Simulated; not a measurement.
# SnKF3, a composed functional: a self-consistent calculation at fixed positions

Program: an electronic-structure code (development build), plane waves with its own PAW datasets. The cell is a known structure type with other elements put in, at an estimated volume. It was generated, and needn't be a real material.

## Input

Lengths are in Å, energies in eV and positions fractional. Keys for the starting density, mixing and convergence are left out.

```yaml
crystal:
  lattice:
    - [4.219444, 0.0, 0.0]
    - [0.0, 4.219444, 0.0]
    - [0.0, 0.0, 4.219444]
  atoms:
    - { symbol: Sn, position: [0.0, 0.0, 0.0] }
    - { symbol: K, position: [0.5, 0.5, 0.5] }
    - { symbol: F, position: [0.5, 0.0, 0.0] }
    - { symbol: F, position: [0.0, 0.5, 0.0] }
    - { symbol: F, position: [0.0, 0.0, 0.5] }
kpoints:
  mp_grid: { grid: [3, 3, 3], shift: [0, 0, 0] }
magnetization:
  spin_polarized: false
scf:
  occupations: { method: fermi_dirac }
hamiltonian:
  pseudopotentials: { kind: paw }
  xc:
    exchange: pbe
    correlation: pbe
    exx: { coeff: 0.237, omega: 0.275 }
basis:
  ecutwfc: 420
```

## Result

The hybrid ran on the mesh above. Its free energy and density were then corrected to a 4×4×4 mesh, by adding the change that a PBE run showed between the two meshes.

- Free energy: -9992.4780 eV per cell, -1998.4956 eV per atom (its zero depends on the PAW datasets)
- Valence electrons: 44
- k-points at the start of the run: 4
- Spin: not polarised

Electrons near each atom are the smooth valence density's integral over a sphere (radii in Å: Sn 1.40, K 1.40, F 0.96). The spheres may overlap, only waves up to 11 Å⁻¹ are summed, and the values aren't ionic charges.

| Atom | Electrons |
|---|---|
| Sn 1 | 12.61 |
| K 2 | 7.82 |
| F 3 | 6.81 |
| F 4 | 6.81 |
| F 5 | 6.81 |

Long-wave Fourier components of the smooth valence density, as the integral over the cell of the density times exp(-iG·r), in electrons:

| h k l | d, Å | Re | Im |
|---|---|---|---|
| 0 0 1 | 4.219 | 10.1 | 0.00 |
| 0 1 0 | 4.219 | 10.1 | 0.00 |
| 1 0 0 | 4.219 | 10.1 | 0.00 |
| 0 1 1 | 2.984 | 7.64 | 0.00 |
| 0 1 -1 | 2.984 | 7.64 | 0.00 |
| 1 0 1 | 2.984 | 7.64 | 0.00 |
| 1 0 -1 | 2.984 | 7.64 | 0.00 |
| 1 1 0 | 2.984 | 7.64 | 0.00 |
| 1 -1 0 | 2.984 | 7.64 | 0.00 |
| 1 1 1 | 2.436 | -11.8 | 0.00 |
| 1 1 -1 | 2.436 | -11.8 | 0.00 |
| 1 -1 1 | 2.436 | -11.8 | 0.00 |
| 1 -1 -1 | 2.436 | -11.8 | 0.00 |
| 0 0 2 | 2.110 | 21.7 | 0.00 |

This state isn't known to be the ground state.
